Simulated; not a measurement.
# Y3Ga3Pt3, r2SCAN: a self-consistent calculation at fixed positions

Program: an electronic-structure code (development build), plane waves with its own PAW datasets. The cell is a known structure type with other elements put in, at an estimated volume. It was generated, and needn't be a real material.

## Input

Lengths are in Å, energies in eV and positions fractional. Keys for the starting density, mixing and convergence are left out.

```yaml
crystal:
  lattice:
    - [3.578889, 6.198816, 0.0]
    - [-3.578889, 6.198816, 0.0]
    - [0.0, 0.0, 4.352923]
  atoms:
    - { symbol: "Y", position: [0.57308, 0.42692, 0.5] }
    - { symbol: "Y", position: [0.42692, 0.0, 0.5] }
    - { symbol: "Y", position: [0.0, 0.57308, 0.5] }
    - { symbol: Ga, position: [0.3333, 0.3334, 0.0] }
    - { symbol: Ga, position: [0.6667, 0.6666, 0.0] }
    - { symbol: Ga, position: [0.0, 0.0, 0.5] }
    - { symbol: Pt, position: [0.2443, 0.7557, 0.0] }
    - { symbol: Pt, position: [0.7557, 0.0, 0.0] }
    - { symbol: Pt, position: [0.0, 0.2443, 0.0] }
kpoints:
  mp_grid: { grid: [3, 3, 4], shift: [0.0, 0.0, 0.0] }
magnetization:
  spin_polarized: false
scf:
  occupations: { method: fermi_dirac, width: 0.0111 }
  lower_state_search: "off"
hamiltonian:
  pseudopotentials: { kind: paw }
  xc: r2scan
basis:
  ecutwfc: 500
```

## Result

- Free energy: -60569.1253 eV per cell, -6729.9028 eV per atom (its zero depends on the PAW datasets)
- Energy extrapolated to zero smearing: -60569.1235 eV per cell
- Valence electrons: 126
- k-points at the start of the run: 12
- Spin: not polarised

Electrons near each atom are the smooth valence density's integral over a sphere (radii in Å: Y 1.40, Ga 1.40, Pt 1.40). The spheres may overlap, only waves up to 11 Å⁻¹ are summed, and the values aren't ionic charges.

| Atom | Electrons |
|---|---|
| Y 1 | 8.77 |
| Y 2 | 8.77 |
| Y 3 | 8.77 |
| Ga 4 | 12.16 |
| Ga 5 | 12.16 |
| Ga 6 | 12.04 |
| Pt 7 | 16.82 |
| Pt 8 | 16.82 |
| Pt 9 | 16.82 |

Long-wave Fourier components of the smooth valence density, as the integral over the cell of the density times exp(-iG·r), in electrons:

| h k l | d, Å | Re | Im |
|---|---|---|---|
| 0 1 0 | 6.199 | 9.94 | 0.00 |
| 1 0 0 | 6.199 | 9.94 | 0.00 |
| 1 1 0 | 6.199 | 9.94 | 0.00 |
| 0 0 1 | 4.353 | 31.1 | 0.00 |
| 1 2 0 | 3.579 | 10.8 | 13.8 |
| 1 -1 0 | 3.579 | 10.8 | 13.8 |
| 2 1 0 | 3.579 | 10.8 | -13.8 |
| 0 1 1 | 3.562 | -1.51 | 0.00 |
| 0 1 -1 | 3.562 | -1.51 | 0.00 |
| 1 0 1 | 3.562 | -1.50 | 0.00 |
| 1 0 -1 | 3.562 | -1.50 | 0.00 |
| 1 1 1 | 3.562 | -1.50 | 0.00 |
| 1 1 -1 | 3.562 | -1.50 | 0.00 |
| 0 2 0 | 3.099 | 0.61 | 0.00 |

This state isn't known to be the ground state.
